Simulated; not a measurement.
# S4Tl2Ga2, ωPBEh: a self-consistent calculation at fixed positions

Program: an electronic-structure code (development build), plane waves with its own PAW datasets. The cell is a known structure type with other elements put in, at an estimated volume. It was generated, and needn't be a real material.

## Input

Lengths are in Å, energies in eV and positions fractional. Keys for the starting density, mixing and convergence are left out.

```yaml
crystal:
  lattice:
    - [3.679201, 0.0, 0.0]
    - [-1.8396, 3.186284, 0.0]
    - [0.0, 0.0, 14.294128]
  atoms:
    - { symbol: S, position: [0.3333, 0.6667, 0.595] }
    - { symbol: S, position: [0.6666, 0.3333, 0.095] }
    - { symbol: S, position: [0.3333, 0.6667, 0.905] }
    - { symbol: S, position: [0.6667, 0.3334, 0.405] }
    - { symbol: Tl, position: [0.3333, 0.6667, 0.25] }
    - { symbol: Tl, position: [0.6666, 0.3333, 0.75] }
    - { symbol: Ga, position: [0.0, 0.0, 0.0] }
    - { symbol: Ga, position: [0.0, 0.0, 0.5] }
kpoints:
  mp_grid: { grid: [3, 3, 1], shift: [0, 0, 0] }
magnetization:
  spin_polarized: false
scf:
  occupations: { method: cold, width: 0.0229 }
hamiltonian:
  pseudopotentials: { kind: paw }
  xc: wpbeh
basis:
  ecutwfc: 420
```

## Result

The hybrid ran on the mesh above. Its free energy and density were then corrected to a 6×6×2 mesh, by adding the change that a PBE run showed between the two meshes.

- Free energy: -34055.1843 eV per cell, -4256.8980 eV per atom (its zero depends on the PAW datasets)
- Valence electrons: 76
- k-points at the start of the run: 5
- Spin: not polarised

Electrons near each atom are the smooth valence density's integral over a sphere (radii in Å: S 1.32, Tl 1.40, Ga 1.40). The spheres may overlap, only waves up to 11 Å⁻¹ are summed, and the values aren't ionic charges.

| Atom | Electrons |
|---|---|
| S 1 | 5.34 |
| S 2 | 5.34 |
| S 3 | 5.34 |
| S 4 | 5.34 |
| Tl 5 | 11.20 |
| Tl 6 | 11.20 |
| Ga 7 | 11.89 |
| Ga 8 | 11.89 |

Long-wave Fourier components of the smooth valence density, as the integral over the cell of the density times exp(-iG·r), in electrons:

| h k l | d, Å | Re | Im |
|---|---|---|---|
| 0 0 2 | 7.147 | 8.85 | 0.00 |
| 0 0 4 | 3.574 | 25.9 | 0.00 |
| 0 1 0 | 3.186 | 5.33 | 0.00 |
| 1 0 0 | 3.186 | 5.33 | 0.00 |
| 1 -1 0 | 3.186 | 5.33 | 0.00 |
| 0 1 1 | 3.110 | 6.94 | 0.00 |
| 0 1 -1 | 3.110 | -6.94 | 0.00 |
| 1 0 1 | 3.110 | -6.94 | 0.00 |
| 1 0 -1 | 3.110 | 6.94 | 0.00 |
| 1 -1 1 | 3.110 | 6.94 | 0.00 |
| 1 -1 -1 | 3.110 | -6.94 | 0.00 |
| 0 1 2 | 2.910 | 22.6 | 0.00 |
| 0 1 -2 | 2.910 | 22.6 | 0.00 |
| 1 0 2 | 2.910 | 22.6 | 0.00 |

This state isn't known to be the ground state.
